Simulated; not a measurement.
# Sn3Y, PBE: a self-consistent calculation at fixed positions

Program: an electronic-structure code (development build), plane waves with its own PAW datasets. The cell matches entry 4343790 of the Crystallography Open Database, at 0.994 times its volume per atom.

## Input

Lengths are in Å, energies in eV and positions fractional. Keys for the starting density, mixing and convergence are left out.

```yaml
crystal:
  lattice:
    - [4.655878, 0.0, 0.0]
    - [0.0, 4.655878, 0.0]
    - [0.0, 0.0, 4.655878]
  atoms:
    - { symbol: Sn, position: [0.0, 0.5, 0.5] }
    - { symbol: Sn, position: [0.5, 0.0, 0.5] }
    - { symbol: Sn, position: [0.5, 0.5, 0.0] }
    - { symbol: "Y", position: [0.0, 0.0, 0.0] }
kpoints:
  mp_grid: { grid: [4, 4, 4], shift: [0.5, 0.5, 0.5] }
magnetization:
  spin_polarized: false
scf:
  occupations: { method: fermi_dirac }
  lower_state_search: "off"
hamiltonian:
  pseudopotentials: { kind: paw }
  xc: pbe
basis:
  ecutwfc: 420
```

## Result

- Free energy: -21923.0520 eV per cell, -5480.7630 eV per atom (its zero depends on the PAW datasets)
- Energy extrapolated to zero smearing: -21923.0028 eV per cell
- Valence electrons: 53
- k-points at the start of the run: 4
- Spin: not polarised

Electrons near each atom are the smooth valence density's integral over a sphere (radii in Å: Sn 1.40, Y 1.40). The spheres may overlap, only waves up to 11 Å⁻¹ are summed, and the values aren't ionic charges.

| Atom | Electrons |
|---|---|
| Sn 1 | 12.25 |
| Sn 2 | 12.25 |
| Sn 3 | 12.25 |
| Y 4 | 8.88 |

Long-wave Fourier components of the smooth valence density, as its integral over the cell times exp(-iG·r), in electrons:

| h k l | d, Å | Re | Im |
|---|---|---|---|
| 0 0 1 | 4.656 | -3.16 | 0.00 |
| 0 1 0 | 4.656 | -3.16 | 0.00 |
| 1 0 0 | 4.656 | -3.16 | 0.00 |
| 0 1 1 | 3.292 | -3.08 | 0.00 |
| 0 1 -1 | 3.292 | -3.08 | 0.00 |
| 1 0 1 | 3.292 | -3.08 | 0.00 |
| 1 0 -1 | 3.292 | -3.08 | 0.00 |
| 1 1 0 | 3.292 | -3.08 | 0.00 |
| 1 -1 0 | 3.292 | -3.08 | 0.00 |
| 1 1 1 | 2.688 | 26.6 | 0.00 |
| 1 1 -1 | 2.688 | 26.6 | 0.00 |
| 1 -1 1 | 2.688 | 26.6 | 0.00 |
| 1 -1 -1 | 2.688 | 26.6 | 0.00 |
| 0 0 2 | 2.328 | 22.5 | 0.00 |

This state isn't known to be the ground state.
